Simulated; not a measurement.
# Li2CuO2, PBE with spin-orbit coupling: a self-consistent calculation at fixed positions

Program: an electronic-structure code (development build), plane waves with its own PAW datasets. The cell is strained, with displaced atoms. It was generated, and needn't be a real material.

## Input

Lengths are in Å, energies in eV and positions fractional. Keys for the starting density, mixing and convergence are left out.

```yaml
crystal:
  lattice:
    - [-0.001219, 2.784849, 0.040757]
    - [3.62583, -0.001557, -0.020762]
    - [1.838943, 1.324834, -4.635863]
  atoms:
    - { symbol: Li, position: [0.282274, 0.76722, 0.459862] }
    - { symbol: Li, position: [0.779866, 0.143634, 0.58724] }
    - { symbol: Cu, position: [0.061052, 0.482855, 0.033808], spin: 1, spin_axis: [-0.00044, 0.99989, 0.01463] }
    - { symbol: O, position: [0.389784, 0.398317, 0.23886] }
    - { symbol: O, position: [0.5861, 0.631028, 0.766997] }
kpoints:
  mp_grid: { grid: [7, 5, 4], shift: [0.0, 0.5, 0.5] }
magnetization:
  noncollinear: true
  spin_orbit: true
scf:
  occupations: { method: fermi_dirac }
hamiltonian:
  pseudopotentials: { kind: paw_fr }
  xc: pbe
basis:
  ecutwfc: 420
```

## Result

- Free energy: -8168.1090 eV per cell, -1633.6218 eV per atom (its zero depends on the PAW datasets)
- Energy extrapolated to zero smearing: -8168.0867 eV per cell
- Valence electrons: 37
- k-points at the start of the run: 140
- Spin: spinor wavefunctions
- Total spin moment of the cell: about (0.0, 0.6, 0.0) μB

Electrons near each atom are the smooth valence density's integral over a sphere (radii in Å: Li 1.40, Cu 1.40, O 0.95). The spheres may overlap, only waves up to 11 Å⁻¹ are summed, and the values aren't ionic charges. The spin moments are the program's own, under a smooth weight round each atom that overlaps its neighbours', so an atom can show some of a neighbour's spin and they needn't add up to the total.

| Atom | Electrons | Spin moment (x, y, z), μB |
|---|---|---|
| Li 1 | 3.61 | 0.00, 0.03, 0.00 |
| Li 2 | 3.71 | 0.00, 0.03, 0.00 |
| Cu 3 | 21.24 | 0.00, 0.38, 0.01 |
| O 4 | 6.04 | 0.00, 0.20, 0.00 |
| O 5 | 5.85 | 0.00, 0.16, 0.00 |

Long-wave Fourier components of the smooth valence density, as its integral over the cell times exp(-iG·r), in electrons:

| h k l | d, Å | Re | Im |
|---|---|---|---|
| 0 0 1 | 4.644 | 13.0 | -2.88 |
| 0 1 1 | 3.391 | -22.1 | 2.35 |
| 0 1 0 | 3.364 | -20.7 | -0.51 |
| 1 0 0 | 2.688 | 5.86 | -5.64 |
| 1 0 1 | 2.646 | 4.67 | -7.52 |
| 0 1 2 | 2.368 | -8.77 | 3.38 |
| 0 1 -1 | 2.341 | -9.59 | -5.30 |
| 0 0 2 | 2.322 | 6.46 | -5.63 |
| 1 -1 0 | 2.209 | -6.63 | 8.29 |
| 1 1 1 | 2.208 | -7.13 | 5.68 |
| 1 0 -1 | 2.101 | 16.3 | -1.72 |
| 1 0 2 | 2.041 | 14.4 | -9.20 |
| 1 -1 -1 | 2.018 | -6.94 | 2.38 |
| 1 1 0 | 2.006 | -6.90 | 3.31 |

This state isn't known to be the ground state.
